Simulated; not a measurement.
# Ag4Ca2, revPBE: a self-consistent calculation at fixed positions

Program: an electronic-structure code (development build), plane waves with its own PAW datasets. The cell is disordered. It was generated, and needn't be a real material.

## Input

Lengths are in Å, energies in eV and positions fractional. Keys for the starting density, mixing and convergence are left out.

```yaml
crystal:
  lattice:
    - [5.293187, 1.642093, 0.67568]
    - [0.741986, 5.532152, 1.062011]
    - [-0.890389, 1.165178, 5.353244]
  atoms:
    - { symbol: Ag, position: [0.576863, 0.326449, 0.409847] }
    - { symbol: Ag, position: [0.96652, 0.537516, 0.488594] }
    - { symbol: Ag, position: [0.238407, 0.573234, 0.911538] }
    - { symbol: Ag, position: [0.801873, 0.217929, 0.909324] }
    - { symbol: Ca, position: [0.649308, 0.766083, 0.95831] }
    - { symbol: Ca, position: [0.290922, 0.984747, 0.412735] }
kpoints:
  mp_grid: { grid: [4, 4, 4], shift: [0.0, 0.0, 0.0] }
magnetization:
  spin_polarized: false
scf:
  occupations: { method: fermi_dirac, width: 0.0154 }
  lower_state_search: "off"
hamiltonian:
  pseudopotentials: { kind: paw }
  xc: revpbe
basis:
  ecutwfc: 420
```

## Result

- Free energy: -34025.0884 eV per cell, -5670.8481 eV per atom (its zero depends on the PAW datasets)
- Energy extrapolated to zero smearing: -34025.0870 eV per cell
- Valence electrons: 96
- k-points at the start of the run: 36
- Spin: not polarised

Electrons near each atom are the smooth valence density's integral over a sphere (radii in Å: Ag 1.40, Ca 1.40). The spheres may overlap, only waves up to 11 Å⁻¹ are summed, and the values aren't ionic charges.

| Atom | Electrons |
|---|---|
| Ag 1 | 18.01 |
| Ag 2 | 18.00 |
| Ag 3 | 18.02 |
| Ag 4 | 18.01 |
| Ca 5 | 8.49 |
| Ca 6 | 8.40 |

Long-wave Fourier components of the smooth valence density, as the integral over the cell of the density times exp(-iG·r), in electrons:

| h k l | d, Å | Re | Im |
|---|---|---|---|
| 0 0 1 | 5.107 | -1.57 | 5.46 |
| 1 0 0 | 4.971 | 1.46 | 8.93 |
| 0 1 0 | 4.715 | -25.8 | -10.8 |
| 1 1 0 | 4.629 | 11.4 | 11.2 |
| 0 1 1 | 4.434 | 2.43 | 3.16 |
| 1 1 1 | 3.927 | 12.8 | 9.46 |
| 1 0 -1 | 3.877 | -0.24 | -7.78 |
| 1 0 1 | 3.313 | -1.18 | 9.05 |
| 1 1 -1 | 3.083 | 18.5 | 0.31 |
| 0 1 -1 | 2.938 | 8.60 | 8.92 |
| 1 -1 -1 | 2.913 | 21.8 | 44.0 |
| 1 -1 0 | 2.837 | -25.3 | -2.27 |
| 1 2 1 | 2.789 | -14.7 | -8.93 |
| 2 1 0 | 2.781 | -6.98 | 3.30 |

This state isn't known to be the ground state.
